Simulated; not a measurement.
# O12Re4, PBE: a self-consistent calculation at fixed positions

Program: an electronic-structure code (development build), plane waves with its own PAW datasets. The cell is strained, with displaced atoms. It was generated, and needn't be a real material.

## Input

Lengths are in Å, energies in eV and positions fractional. Keys for the starting density, mixing and convergence are left out.

```yaml
crystal:
  lattice:
    - [-3.796053, 3.774955, 3.930553]
    - [3.814359, -3.698678, 3.872582]
    - [3.763306, 3.665931, -3.854276]
  atoms:
    - { symbol: O, position: [0.495796, 0.292441, 0.225763] }
    - { symbol: O, position: [0.043192, 0.251639, 0.778414] }
    - { symbol: O, position: [0.516238, 0.756673, 0.781397] }
    - { symbol: O, position: [0.984828, 0.740732, 0.23163] }
    - { symbol: O, position: [0.245078, 0.514834, 0.278954] }
    - { symbol: O, position: [0.782295, 0.032759, 0.258053] }
    - { symbol: O, position: [0.766181, 0.5086, 0.731796] }
    - { symbol: O, position: [0.235546, 0.966033, 0.731927] }
    - { symbol: O, position: [0.235683, 0.186822, 0.474591] }
    - { symbol: O, position: [0.247394, 0.76863, 0.038775] }
    - { symbol: O, position: [0.732866, 0.794075, 0.530151] }
    - { symbol: O, position: [0.738607, 0.260793, 0.997425] }
    - { symbol: Re, position: [0.495366, 0.52384, 0.50097] }
    - { symbol: Re, position: [0.007098, 0.992942, 0.497504] }
    - { symbol: Re, position: [0.499053, 0.99932, 0.988468] }
    - { symbol: Re, position: [0.01086, 0.49733, 0.991412] }
kpoints:
  mp_grid: { grid: [4, 4, 4], shift: [0.5, 0.0, 0.0] }
magnetization:
  spin_polarized: false
scf:
  occupations: { method: fermi_dirac }
  lower_state_search: "off"
hamiltonian:
  pseudopotentials: { kind: paw }
  xc: pbe
basis:
  ecutwfc: 420
```

## Result

- Free energy: -50275.7732 eV per cell, -3142.2358 eV per atom (its zero depends on the PAW datasets)
- Energy extrapolated to zero smearing: -50275.6973 eV per cell
- Valence electrons: 132
- k-points at the start of the run: 32
- Spin: not polarised

Electrons near each atom are the smooth valence density's integral over a sphere (radii in Å: O 0.95, Re 1.40). The spheres may overlap, only waves up to 11 Å⁻¹ are summed, and the values aren't ionic charges.

| Atom | Electrons |
|---|---|
| O 1 | 5.66 |
| O 2 | 5.77 |
| O 3 | 5.86 |
| O 4 | 5.76 |
| O 5 | 5.92 |
| O 6 | 5.76 |
| O 7 | 5.73 |
| O 8 | 5.89 |
| O 9 | 5.75 |
| O 10 | 5.72 |
| O 11 | 5.71 |
| O 12 | 5.68 |
| Re 13 | 14.75 |
| Re 14 | 15.04 |
| Re 15 | 14.60 |
| Re 16 | 14.64 |

Long-wave Fourier components of the smooth valence density, as the integral over the cell of the density times exp(-iG·r), in electrons:

| h k l | d, Å | Re | Im |
|---|---|---|---|
| 0 1 0 | 5.449 | 2.24 | 3.32 |
| 1 0 0 | 5.439 | 1.69 | -2.29 |
| 1 0 -1 | 5.422 | 1.27 | 1.82 |
| 1 -1 0 | 5.332 | 1.16 | 0.88 |
| 0 1 -1 | 5.331 | -0.72 | -4.60 |
| 0 0 1 | 5.285 | 0.97 | 0.15 |
| 1 1 -1 | 3.901 | -58.8 | 8.98 |
| 1 -1 -1 | 3.789 | -56.3 | -0.84 |
| 1 -1 1 | 3.720 | -56.4 | -1.61 |
| 1 1 0 | 3.166 | 1.76 | -2.57 |
| 2 0 -1 | 3.165 | -1.19 | -1.18 |
| 0 2 -1 | 3.132 | -2.84 | 3.83 |
| 2 -1 -1 | 3.113 | 0.85 | 2.03 |
| 1 1 -2 | 3.112 | -2.86 | 1.66 |

This state isn't known to be the ground state.
